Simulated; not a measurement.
# Ru6Ni2, PBE: a self-consistent calculation at fixed positions

Program: an electronic-structure code (development build), plane waves with its own PAW datasets. The cell is a known structure type with other elements put in, then strained and with its atoms displaced. It was generated, and needn't be a real material.

## Input

Lengths are in Å, energies in eV and positions fractional. Keys for the starting density, mixing and convergence are left out.

```yaml
crystal:
  lattice:
    - [2.642856, 4.537637, 0.026829]
    - [-2.677888, 4.557862, -0.041518]
    - [0.05462, -0.006777, 4.215828]
  atoms:
    - { symbol: Ru, position: [0.851577, 0.81154, 0.237932] }
    - { symbol: Ru, position: [0.186173, 0.653503, 0.734562] }
    - { symbol: Ru, position: [0.318096, 0.834684, 0.244856] }
    - { symbol: Ru, position: [0.159656, 0.172462, 0.757155] }
    - { symbol: Ru, position: [0.823709, 0.341357, 0.24898] }
    - { symbol: Ru, position: [0.659013, 0.184677, 0.762813] }
    - { symbol: Ni, position: [0.326252, 0.333327, 0.268289] }
    - { symbol: Ni, position: [0.666689, 0.667976, 0.775459] }
kpoints:
  mp_grid: { grid: [4, 4, 4], shift: [0.5, 0.5, 0.5] }
magnetization:
  spin_polarized: false
scf:
  occupations: { method: fermi_dirac, width: 0.0853 }
  lower_state_search: "off"
hamiltonian:
  pseudopotentials: { kind: paw }
  xc: pbe
basis:
  ecutwfc: 420
```

## Result

- Free energy: -46950.2504 eV per cell, -5868.7813 eV per atom (its zero depends on the PAW datasets)
- Energy extrapolated to zero smearing: -46950.1209 eV per cell
- Valence electrons: 132
- k-points at the start of the run: 32
- Spin: not polarised

Electrons near each atom are the smooth valence density's integral over a sphere (radii in Å: Ru 1.40, Ni 1.38). The spheres may overlap, only waves up to 11 Å⁻¹ are summed, and the values aren't ionic charges.

| Atom | Electrons |
|---|---|
| Ru 1 | 15.44 |
| Ru 2 | 15.55 |
| Ru 3 | 15.51 |
| Ru 4 | 15.48 |
| Ru 5 | 15.52 |
| Ru 6 | 15.47 |
| Ni 7 | 18.15 |
| Ni 8 | 18.12 |

Long-wave Fourier components of the smooth valence density, as its integral over the cell times exp(-iG·r), in electrons:

| h k l | d, Å | Re | Im |
|---|---|---|---|
| 0 1 0 | 4.607 | -7.57 | -0.33 |
| 1 0 0 | 4.577 | -2.29 | -2.05 |
| 1 1 0 | 4.548 | -1.82 | -0.52 |
| 0 0 1 | 4.215 | 2.44 | -0.16 |
| 0 1 -1 | 3.147 | 5.78 | 2.59 |
| 1 0 1 | 3.133 | -7.63 | 2.00 |
| 1 1 -1 | 3.096 | -7.91 | -4.20 |
| 1 1 1 | 3.087 | 6.47 | -2.70 |
| 0 1 1 | 3.073 | -3.52 | 2.01 |
| 1 0 -1 | 3.069 | 6.51 | 7.71 |
| 1 -1 0 | 2.660 | 8.53 | -2.24 |
| 1 2 0 | 2.643 | 8.43 | -1.61 |
| 2 1 0 | 2.625 | 8.51 | -0.81 |
| 0 2 0 | 2.304 | -34.6 | 0.01 |

This state isn't known to be the ground state.
